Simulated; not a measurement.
# Pt4Cd4Sr4, r2SCAN: a self-consistent calculation at fixed positions

Program: an electronic-structure code (development build), plane waves with its own PAW datasets. The cell is strained, with displaced atoms. It was generated, and needn't be a real material.

## Input

Lengths are in Å, energies in eV and positions fractional. Keys for the starting density, mixing and convergence are left out.

```yaml
crystal:
  lattice:
    - [7.578717, -0.000851, 0.012533]
    - [-0.000503, 4.487553, -0.011607]
    - [0.014293, -0.022394, 8.635758]
  atoms:
    - { symbol: Pt, position: [0.33337, 0.220044, 0.415999] }
    - { symbol: Pt, position: [0.224964, 0.786872, 0.907193] }
    - { symbol: Pt, position: [0.755002, 0.302256, 0.148454] }
    - { symbol: Pt, position: [0.742384, 0.745402, 0.59809] }
    - { symbol: Cd, position: [0.157854, 0.263155, 0.059051] }
    - { symbol: Cd, position: [0.355976, 0.716167, 0.580225] }
    - { symbol: Cd, position: [0.66025, 0.206142, 0.415074] }
    - { symbol: Cd, position: [0.87894, 0.752448, 0.945393] }
    - { symbol: Sr, position: [0.983819, 0.24889, 0.676052] }
    - { symbol: Sr, position: [0.457229, 0.742691, 0.210078] }
    - { symbol: Sr, position: [0.543499, 0.238063, 0.806408] }
    - { symbol: Sr, position: [0.938758, 0.711102, 0.313734] }
kpoints:
  mp_grid: { grid: [3, 4, 2], shift: [0.0, 0.0, 0.5] }
magnetization:
  spin_polarized: false
scf:
  occupations: { method: fermi_dirac }
  lower_state_search: "off"
hamiltonian:
  pseudopotentials: { kind: paw }
  xc: r2scan
basis:
  ecutwfc: 500
```

## Result

- Free energy: -97446.8506 eV per cell, -8120.5709 eV per atom (its zero depends on the PAW datasets)
- Energy extrapolated to zero smearing: -97446.7768 eV per cell
- Valence electrons: 192
- k-points at the start of the run: 12
- Spin: not polarised

Electrons near each atom are the smooth valence density's integral over a sphere (radii in Å: Pt 1.40, Cd 1.40, Sr 1.40). The spheres may overlap, only waves up to 11 Å⁻¹ are summed, and the values aren't ionic charges.

| Atom | Electrons |
|---|---|
| Pt 1 | 17.11 |
| Pt 2 | 17.03 |
| Pt 3 | 17.12 |
| Pt 4 | 17.08 |
| Cd 5 | 18.84 |
| Cd 6 | 18.86 |
| Cd 7 | 19.18 |
| Cd 8 | 18.82 |
| Sr 9 | 8.09 |
| Sr 10 | 8.12 |
| Sr 11 | 8.03 |
| Sr 12 | 8.18 |

Long-wave Fourier components of the smooth valence density, as its integral over the cell times exp(-iG·r), in electrons:

| h k l | d, Å | Re | Im |
|---|---|---|---|
| 0 0 1 | 8.636 | -3.79 | -4.54 |
| 1 0 0 | 7.579 | -3.81 | 4.86 |
| 1 0 1 | 5.705 | 46.0 | -3.58 |
| 1 0 -1 | 5.687 | 29.8 | -14.3 |
| 0 1 0 | 4.487 | -0.55 | 0.83 |
| 0 0 2 | 4.318 | 35.0 | -1.26 |
| 0 1 -1 | 3.990 | 32.7 | 0.80 |
| 0 1 1 | 3.974 | -38.7 | 6.04 |
| 1 -1 0 | 3.862 | -6.30 | -11.2 |
| 1 1 0 | 3.861 | 0.15 | 5.51 |
| 2 0 0 | 3.789 | -41.0 | 14.6 |
| 1 0 2 | 3.757 | 11.7 | -16.4 |
| 1 0 -2 | 3.746 | -1.69 | -10.1 |
| 1 -1 1 | 3.533 | -0.16 | -2.00 |

This state isn't known to be the ground state.
